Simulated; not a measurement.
# As2Cr6, a composed functional: a self-consistent calculation at fixed positions

Program: an electronic-structure code (development build), plane waves with its own PAW datasets. The cell is a known structure type with other elements put in, then strained and with its atoms displaced. It was generated, and needn't be a real material.

## Input

Lengths are in Å, energies in eV and positions fractional. Keys for the starting density, mixing and convergence are left out.

```yaml
crystal:
  lattice:
    - [4.908908, 0.031946, 0.008567]
    - [0.031946, 4.887242, -0.043586]
    - [0.008567, -0.043586, 4.867767]
  atoms:
    - { symbol: As, position: [0.017228, 0.003454, 0.996293] }
    - { symbol: As, position: [0.507148, 0.48984, 0.516097] }
    - { symbol: Cr, position: [0.255505, 0.010727, 0.488556] }
    - { symbol: Cr, position: [0.492639, 0.753262, 0.011842] }
    - { symbol: Cr, position: [0.754087, 0.98743, 0.488872] }
    - { symbol: Cr, position: [0.511866, 0.251234, 0.007365] }
    - { symbol: Cr, position: [0.981121, 0.498959, 0.746095] }
    - { symbol: Cr, position: [0.004711, 0.48923, 0.266949] }
kpoints:
  mp_grid: { grid: [4, 4, 4], shift: [0.5, 0.0, 0.0] }
magnetization:
  spin_polarized: false
scf:
  occupations: { method: fermi_dirac, width: 0.0462 }
  lower_state_search: "off"
hamiltonian:
  pseudopotentials: { kind: paw }
  xc:
    exchange: { pbe: { weight: 1.0, kappa: 0.945, mu: 0.101 } }
    correlation: pbe
basis:
  ecutwfc: 420
```

## Result

- Free energy: -29611.6700 eV per cell, -3701.4587 eV per atom (its zero depends on the PAW datasets)
- Energy extrapolated to zero smearing: -29611.6424 eV per cell
- Valence electrons: 114
- k-points at the start of the run: 32
- Spin: not polarised

Electrons near each atom are the smooth valence density's integral over a sphere (radii in Å: As 1.40, Cr 1.40). The spheres may overlap, only waves up to 11 Å⁻¹ are summed, and the values aren't ionic charges.

| Atom | Electrons |
|---|---|
| As 1 | 14.20 |
| As 2 | 14.23 |
| Cr 3 | 13.41 |
| Cr 4 | 13.39 |
| Cr 5 | 13.39 |
| Cr 6 | 13.41 |
| Cr 7 | 13.43 |
| Cr 8 | 13.41 |

Long-wave Fourier components of the smooth valence density, as its integral over the cell times exp(-iG·r), in electrons:

| h k l | d, Å | Re | Im |
|---|---|---|---|
| 1 0 0 | 4.909 | -0.21 | 0.60 |
| 0 1 0 | 4.886 | 0.14 | -1.83 |
| 0 0 1 | 4.867 | -1.48 | -1.49 |
| 1 1 0 | 3.486 | 0.79 | -2.90 |
| 0 1 -1 | 3.480 | 3.06 | 2.81 |
| 1 0 1 | 3.462 | -1.59 | -0.98 |
| 1 0 -1 | 3.450 | 1.53 | -1.77 |
| 1 -1 0 | 3.441 | 1.33 | -2.33 |
| 0 1 1 | 3.418 | 2.54 | -2.00 |
| 1 1 -1 | 2.848 | 3.02 | -2.69 |
| 1 -1 1 | 2.830 | 1.06 | 1.31 |
| 1 1 1 | 2.821 | 4.05 | -0.15 |
| 1 -1 -1 | 2.790 | -3.38 | -0.97 |
| 2 0 0 | 2.454 | 32.9 | -0.68 |

This state isn't known to be the ground state.
